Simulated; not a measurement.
# Cl8Th2, PBE: a self-consistent calculation at fixed positions

Program: an electronic-structure code (development build), plane waves with its own PAW datasets. The cell is strained, with displaced atoms. It was generated, and needn't be a real material.

## Input

Lengths are in Å, energies in eV and positions fractional. Keys for the starting density, mixing and convergence are left out.

```yaml
crystal:
  lattice:
    - [-4.219362, 4.23587, 3.683568]
    - [4.240775, -4.261256, 3.736769]
    - [4.296139, 4.338032, -3.712427]
  atoms:
    - { symbol: Cl, position: [0.381282, 0.810783, 0.574227] }
    - { symbol: Cl, position: [0.81218, 0.749266, 0.462291] }
    - { symbol: Cl, position: [0.750106, 0.794141, 0.958654] }
    - { symbol: Cl, position: [0.812352, 0.349043, 0.070121] }
    - { symbol: Cl, position: [0.63892, 0.193112, 0.449913] }
    - { symbol: Cl, position: [0.191563, 0.642993, 0.932547] }
    - { symbol: Cl, position: [0.269895, 0.202112, 0.042383] }
    - { symbol: Cl, position: [0.196164, 0.264963, 0.560932] }
    - { symbol: Th, position: [0.920367, 0.134732, 0.761302] }
    - { symbol: Th, position: [0.147247, 0.89241, 0.269841] }
kpoints:
  mp_grid: { grid: [3, 3, 3], shift: [0.0, 0.5, 0.0] }
magnetization:
  spin_polarized: false
scf:
  occupations: { method: fermi_dirac }
  lower_state_search: "off"
hamiltonian:
  pseudopotentials: { kind: paw }
  xc: pbe
basis:
  ecutwfc: 420
```

## Result

- Free energy: -35124.3097 eV per cell, -3512.4310 eV per atom (its zero depends on the PAW datasets)
- Energy extrapolated to zero smearing: -35124.3097 eV per cell
- Valence electrons: 80
- k-points at the start of the run: 14
- Spin: not polarised

Electrons near each atom are the smooth valence density's integral over a sphere (radii in Å: Cl 1.28, Th 1.40). The spheres may overlap, only waves up to 11 Å⁻¹ are summed, and the values aren't ionic charges.

| Atom | Electrons |
|---|---|
| Cl 1 | 6.25 |
| Cl 2 | 6.29 |
| Cl 3 | 6.24 |
| Cl 4 | 6.22 |
| Cl 5 | 6.27 |
| Cl 6 | 6.26 |
| Cl 7 | 6.33 |
| Cl 8 | 6.31 |
| Th 9 | 8.58 |
| Th 10 | 8.46 |

Long-wave Fourier components of the smooth valence density, as its integral over the cell times exp(-iG·r), in electrons:

| h k l | d, Å | Re | Im |
|---|---|---|---|
| 0 0 1 | 6.104 | -0.38 | 1.62 |
| 1 -1 0 | 5.995 | 1.08 | 0.20 |
| 0 1 -1 | 5.630 | -10.7 | -0.26 |
| 0 1 0 | 5.616 | 11.7 | -1.13 |
| 1 0 0 | 5.591 | 11.8 | -2.08 |
| 1 0 -1 | 5.584 | 8.91 | -1.55 |
| 1 -1 1 | 4.286 | -16.9 | 2.39 |
| 1 -1 -1 | 4.268 | 17.3 | -1.34 |
| 1 1 -1 | 3.710 | -0.67 | 0.68 |
| 0 1 -2 | 3.428 | 2.39 | -0.49 |
| 0 1 1 | 3.419 | -3.63 | -1.13 |
| 1 0 1 | 3.418 | 4.37 | 1.12 |
| 1 0 -2 | 3.413 | -0.77 | 0.74 |
| 1 -2 1 | 3.397 | 0.84 | 0.51 |

This state isn't known to be the ground state.
